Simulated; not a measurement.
# Si6Bi6, r2SCAN: a self-consistent calculation at fixed positions

Program: an electronic-structure code (development build), plane waves with its own PAW datasets. The cell is a known structure type with other elements put in, at an estimated volume. It was generated, and needn't be a real material.

## Input

Lengths are in Å, energies in eV and positions fractional. Keys for the starting density, mixing and convergence are left out.

```yaml
crystal:
  lattice:
    - [3.822967, 0.0, 0.0]
    - [1.911483, -5.336101, 0.0]
    - [0.0, 0.0, -14.19492]
  atoms:
    - { symbol: Si, position: [0.07187, 0.85626, 0.8904] }
    - { symbol: Si, position: [0.92813, 0.14374, 0.3904] }
    - { symbol: Si, position: [0.92813, 0.14374, 0.1096] }
    - { symbol: Si, position: [0.07187, 0.85626, 0.6096] }
    - { symbol: Si, position: [0.3912, 0.2176, 0.75] }
    - { symbol: Si, position: [0.6088, 0.7824, 0.25] }
    - { symbol: Bi, position: [0.67745, 0.6451, 0.75] }
    - { symbol: Bi, position: [0.32255, 0.3549, 0.25] }
    - { symbol: Bi, position: [0.64055, 0.7189, 0.45059] }
    - { symbol: Bi, position: [0.35945, 0.2811, 0.95059] }
    - { symbol: Bi, position: [0.35945, 0.2811, 0.54941] }
    - { symbol: Bi, position: [0.64055, 0.7189, 0.04941] }
kpoints:
  mp_grid: { grid: [5, 4, 2], shift: [0.0, 0.5, 0.0] }
magnetization:
  spin_polarized: false
scf:
  occupations: { method: fermi_dirac }
  lower_state_search: "off"
hamiltonian:
  pseudopotentials: { kind: paw }
  xc: r2scan
basis:
  ecutwfc: 500
```

## Result

- Free energy: -78291.8564 eV per cell, -6524.3214 eV per atom (its zero depends on the PAW datasets)
- Energy extrapolated to zero smearing: -78291.7492 eV per cell
- Valence electrons: 114
- k-points at the start of the run: 20
- Spin: not polarised

Electrons near each atom are the smooth valence density's integral over a sphere (radii in Å: Si 1.40, Bi 1.40). The spheres may overlap, only waves up to 11 Å⁻¹ are summed, and the values aren't ionic charges.

| Atom | Electrons |
|---|---|
| Si 1 | 2.96 |
| Si 2 | 2.96 |
| Si 3 | 2.96 |
| Si 4 | 2.96 |
| Si 5 | 2.97 |
| Si 6 | 2.97 |
| Bi 7 | 12.84 |
| Bi 8 | 12.84 |
| Bi 9 | 12.82 |
| Bi 10 | 12.82 |
| Bi 11 | 12.82 |
| Bi 12 | 12.82 |

Long-wave Fourier components of the smooth valence density, as its integral over the cell times exp(-iG·r), in electrons:

| h k l | d, Å | Re | Im |
|---|---|---|---|
| 0 0 2 | 7.098 | 12.5 | 0.00 |
| 0 1 0 | 5.336 | -16.1 | 0.00 |
| 0 1 1 | 4.995 | -4.54 | 0.00 |
| 0 1 -1 | 4.995 | 4.54 | 0.00 |
| 0 1 2 | 4.265 | 6.46 | 0.00 |
| 0 1 -2 | 4.265 | 6.46 | 0.00 |
| 1 0 0 | 3.599 | -28.8 | 0.00 |
| 1 1 0 | 3.599 | -28.8 | 0.00 |
| 0 0 4 | 3.549 | 27.9 | 0.00 |
| 0 1 3 | 3.540 | 36.3 | 0.00 |
| 0 1 -3 | 3.540 | -36.3 | 0.00 |
| 1 0 1 | 3.489 | -4.23 | 0.00 |
| 1 0 -1 | 3.489 | 4.23 | 0.00 |
| 1 1 1 | 3.489 | 4.23 | 0.00 |

This state isn't known to be the ground state.
